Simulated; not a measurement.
# K4Ag2As2, PBE: a self-consistent calculation at fixed positions

Program: an electronic-structure code (development build), plane waves with its own PAW datasets. The cell is a slab in vacuum. It was generated, and needn't be a real material.

## Input

Lengths are in Å, energies in eV and positions fractional. Keys for the starting density, mixing and convergence are left out.

```yaml
crystal:
  lattice:
    - [6.001106, 0.0, 0.0]
    - [-0.002655, -6.324782, 0.0]
    - [0.0, 0.0, 14.765771]
  atoms:
    - { symbol: K, position: [0.749164, 0.0364, 0.115405] }
    - { symbol: K, position: [0.257737, 0.231247, 0.38461] }
    - { symbol: K, position: [0.24569, 0.813857, 0.235819] }
    - { symbol: K, position: [0.767527, 0.456946, 0.267293] }
    - { symbol: Ag, position: [0.990545, 0.515828, 0.04419] }
    - { symbol: Ag, position: [0.506018, 0.519079, 0.047441] }
    - { symbol: As, position: [0.735773, 0.96218, 0.358949] }
    - { symbol: As, position: [0.239437, 0.321959, 0.146318] }
kpoints:
  mp_grid: { grid: [3, 3, 1], shift: [0.0, 0.5, 0.0] }
magnetization:
  spin_polarized: false
scf:
  occupations: { method: fermi_dirac }
  lower_state_search: "off"
hamiltonian:
  pseudopotentials: { kind: paw }
  xc: pbe
basis:
  ecutwfc: 420
```

## Result

- Free energy: -31044.2112 eV per cell, -3880.5264 eV per atom (its zero depends on the PAW datasets)
- Energy extrapolated to zero smearing: -31044.0873 eV per cell
- Valence electrons: 104
- k-points at the start of the run: 5
- Spin: not polarised

Electrons near each atom are the smooth valence density's integral over a sphere (radii in Å: K 1.40, Ag 1.40, As 1.40). The spheres may overlap, only waves up to 11 Å⁻¹ are summed, and the values aren't ionic charges.

| Atom | Electrons |
|---|---|
| K 1 | 7.82 |
| K 2 | 7.82 |
| K 3 | 7.84 |
| K 4 | 7.85 |
| Ag 5 | 18.02 |
| Ag 6 | 18.00 |
| As 7 | 13.77 |
| As 8 | 14.03 |

Long-wave Fourier components of the smooth valence density, as the integral over the cell of the density times exp(-iG·r), in electrons:

| h k l | d, Å | Re | Im |
|---|---|---|---|
| 0 0 1 | 14.766 | 35.2 | -62.6 |
| 0 0 2 | 7.383 | 9.38 | -18.6 |
| 0 1 0 | 6.325 | -22.7 | -9.53 |
| 1 0 0 | 6.001 | 0.27 | 1.88 |
| 0 1 1 | 5.814 | -45.7 | 1.95 |
| 0 1 -1 | 5.814 | -31.2 | -3.71 |
| 1 0 1 | 5.559 | 1.79 | -5.86 |
| 1 0 -1 | 5.559 | 1.29 | -5.52 |
| 0 0 3 | 4.922 | 20.8 | -33.4 |
| 0 1 2 | 4.803 | -28.4 | 27.3 |
| 0 1 -2 | 4.803 | -17.6 | -27.3 |
| 1 0 2 | 4.657 | -13.6 | 0.72 |
| 1 0 -2 | 4.657 | 12.4 | 3.80 |
| 1 -1 0 | 4.354 | 9.21 | 13.5 |

This state isn't known to be the ground state.
